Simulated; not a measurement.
# S4Nb2Na2, a composed functional: a self-consistent calculation at fixed positions

Program: an electronic-structure code (development build), plane waves with its own PAW datasets. The cell is a known structure type with other elements put in, at an estimated volume. It was generated, and needn't be a real material.

## Input

Lengths are in Å, energies in eV and positions fractional. Keys for the starting density, mixing and convergence are left out.

```yaml
crystal:
  lattice:
    - [1.67881, 2.90778, 0.0]
    - [-1.67881, 2.90778, 0.0]
    - [0.0, 0.0, 14.842687]
  atoms:
    - { symbol: S, position: [0.3333, 0.3334, 0.141] }
    - { symbol: S, position: [0.6666, 0.6667, 0.641] }
    - { symbol: S, position: [0.3333, 0.3334, 0.359] }
    - { symbol: S, position: [0.6667, 0.6667, 0.859] }
    - { symbol: Nb, position: [0.0, 0.0, 0.25] }
    - { symbol: Nb, position: [0.0, 0.0, 0.75] }
    - { symbol: Na, position: [0.0, 0.0, 0.0] }
    - { symbol: Na, position: [0.0, 0.0, 0.5] }
kpoints:
  mp_grid: { grid: [4, 4, 1], shift: [0, 0, 0] }
magnetization:
  spin_polarized: false
scf:
  occupations: { method: fermi_dirac }
hamiltonian:
  pseudopotentials: { kind: paw }
  xc:
    exchange: pbe
    correlation: pbe
    exx: { coeff: 0.328, omega: 0.187 }
basis:
  ecutwfc: 420
```

## Result

The hybrid ran on the mesh above. Its free energy and density were then corrected to a 6×6×2 mesh, by adding the change that a PBE run showed between the two meshes.

- Free energy: -15704.8817 eV per cell, -1963.1102 eV per atom (its zero depends on the PAW datasets)
- Valence electrons: 68
- k-points at the start of the run: 7
- Spin: not polarised

Electrons near each atom are the smooth valence density's integral over a sphere (radii in Å: S 1.32, Nb 1.40, Na 1.40). The spheres may overlap, only waves up to 11 Å⁻¹ are summed, and the values aren't ionic charges.

| Atom | Electrons |
|---|---|
| S 1 | 5.52 |
| S 2 | 5.52 |
| S 3 | 5.52 |
| S 4 | 5.52 |
| Nb 5 | 11.31 |
| Nb 6 | 11.31 |
| Na 7 | 8.32 |
| Na 8 | 8.32 |

Long-wave Fourier components of the smooth valence density, as its integral over the cell times exp(-iG·r), in electrons:

| h k l | d, Å | Re | Im |
|---|---|---|---|
| 0 0 2 | 7.421 | -10.5 | 0.00 |
| 0 0 4 | 3.711 | 17.5 | 0.00 |
| 0 1 0 | 2.908 | 21.1 | 0.00 |
| 1 0 0 | 2.908 | 21.1 | 0.00 |
| 1 1 0 | 2.908 | 21.1 | 0.00 |
| 0 1 1 | 2.853 | -6.41 | 0.00 |
| 0 1 -1 | 2.853 | 6.41 | 0.00 |
| 1 1 1 | 2.853 | 6.41 | 0.00 |
| 1 1 -1 | 2.853 | -6.41 | 0.00 |
| 1 0 1 | 2.853 | -6.41 | 0.00 |
| 1 0 -1 | 2.853 | 6.41 | 0.00 |
| 0 1 2 | 2.707 | 1.82 | 0.00 |
| 0 1 -2 | 2.707 | 1.82 | 0.00 |
| 1 0 2 | 2.707 | 1.82 | 0.00 |

This state isn't known to be the ground state.
